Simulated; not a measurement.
# LiZn, PBE: a self-consistent calculation at fixed positions

Program: an electronic-structure code (development build), plane waves with its own PAW datasets. The cell is a known structure type with other elements put in, at an estimated volume. It was generated, and needn't be a real material.

## Input

Lengths are in Å, energies in eV and positions fractional. Keys for the starting density, mixing and convergence are left out.

```yaml
crystal:
  lattice:
    - [2.950413, 0.0, 0.0]
    - [0.0, 2.950413, 0.0]
    - [0.0, 0.0, 2.950413]
  atoms:
    - { symbol: Li, position: [0.0, 0.0, 0.0] }
    - { symbol: Zn, position: [0.5, 0.5, 0.5] }
kpoints:
  mp_grid: { grid: [6, 6, 6], shift: [0.5, 0.5, 0.5] }
magnetization:
  spin_polarized: false
scf:
  occupations: { method: fermi_dirac }
  lower_state_search: "off"
hamiltonian:
  pseudopotentials: { kind: paw }
  xc: pbe
basis:
  ecutwfc: 420
```

## Result

- Free energy: -3524.0185 eV per cell, -1762.0092 eV per atom (its zero depends on the PAW datasets)
- Energy extrapolated to zero smearing: -3524.0100 eV per cell
- Valence electrons: 15
- k-points at the start of the run: 10
- Spin: not polarised

Electrons near each atom are the smooth valence density's integral over a sphere (radii in Å: Li 1.40, Zn 1.40). The spheres may overlap, only waves up to 11 Å⁻¹ are summed, and the values aren't ionic charges.

| Atom | Electrons |
|---|---|
| Li 1 | 3.31 |
| Zn 2 | 11.30 |

Long-wave Fourier components of the smooth valence density, as the integral over the cell of the density times exp(-iG·r), in electrons:

| h k l | d, Å | Re | Im |
|---|---|---|---|
| 0 0 1 | 2.950 | -6.46 | 0.00 |
| 0 1 0 | 2.950 | -6.46 | 0.00 |
| 1 0 0 | 2.950 | -6.46 | 0.00 |
| 0 1 1 | 2.086 | 8.07 | 0.00 |
| 0 1 -1 | 2.086 | 8.07 | 0.00 |
| 1 0 1 | 2.086 | 8.07 | 0.00 |
| 1 0 -1 | 2.086 | 8.07 | 0.00 |
| 1 1 0 | 2.086 | 8.07 | 0.00 |
| 1 -1 0 | 2.086 | 8.07 | 0.00 |
| 1 1 1 | 1.703 | -4.15 | 0.00 |
| 1 1 -1 | 1.703 | -4.15 | 0.00 |
| 1 -1 1 | 1.703 | -4.15 | 0.00 |
| 1 -1 -1 | 1.703 | -4.15 | 0.00 |
| 0 0 2 | 1.475 | 5.97 | 0.00 |

This state isn't known to be the ground state.
